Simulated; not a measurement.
# CaTe, r2SCAN: a self-consistent calculation at fixed positions

Program: an electronic-structure code (development build), plane waves with its own PAW datasets. The cell matches entry 9008608 of the Crystallography Open Database, at 0.964 times its volume per atom.

## Input

Lengths are in Å, energies in eV and positions fractional. Keys for the starting density, mixing and convergence are left out.

```yaml
crystal:
  lattice:
    - [0.0, 3.1338671, 3.1338671]
    - [3.1338671, 0.0, 3.1338671]
    - [3.1338671, 3.1338671, 0.0]
  atoms:
    - { symbol: Ca, position: [0.0, 0.0, 0.0] }
    - { symbol: Te, position: [0.5, 0.5, 0.5] }
kpoints:
  mp_grid: { grid: [5, 5, 5], shift: [0.0, 0.0, 0.0] }
magnetization:
  spin_polarized: false
scf:
  occupations: { method: gaussian, width: 0.0167 }
  lower_state_search: "off"
hamiltonian:
  pseudopotentials: { kind: paw }
  xc: r2scan
basis:
  ecutwfc: 500
```

## Result

- Free energy: -8820.3185 eV per cell, -4410.1593 eV per atom (its zero depends on the PAW datasets)
- Energy extrapolated to zero smearing: -8820.3185 eV per cell
- Valence electrons: 26
- k-points at the start of the run: 10
- Spin: not polarised

Electrons near each atom are the smooth valence density's integral over a sphere (radii in Å: Ca 1.40, Te 1.40). The spheres may overlap, only waves up to 11 Å⁻¹ are summed, and the values aren't ionic charges.

| Atom | Electrons |
|---|---|
| Ca 1 | 8.39 |
| Te 2 | 14.30 |

Long-wave Fourier components of the smooth valence density, as its integral over the cell times exp(-iG·r), in electrons:

| h k l | d, Å | Re | Im |
|---|---|---|---|
| 0 0 1 | 3.619 | -4.57 | 0.00 |
| 0 1 0 | 3.619 | -4.57 | 0.00 |
| 1 0 0 | 3.619 | -4.57 | 0.00 |
| 1 1 1 | 3.619 | -4.57 | 0.00 |
| 0 1 1 | 3.134 | 15.6 | 0.00 |
| 1 0 1 | 3.134 | 15.6 | 0.00 |
| 1 1 0 | 3.134 | 15.6 | 0.00 |
| 0 1 -1 | 2.216 | 10.9 | 0.00 |
| 1 0 -1 | 2.216 | 10.9 | 0.00 |
| 1 1 2 | 2.216 | 10.9 | 0.00 |
| 1 -1 0 | 2.216 | 10.9 | 0.00 |
| 1 2 1 | 2.216 | 10.9 | 0.00 |
| 2 1 1 | 2.216 | 10.9 | 0.00 |
| 0 1 2 | 1.890 | -2.15 | 0.00 |

This state isn't known to be the ground state.
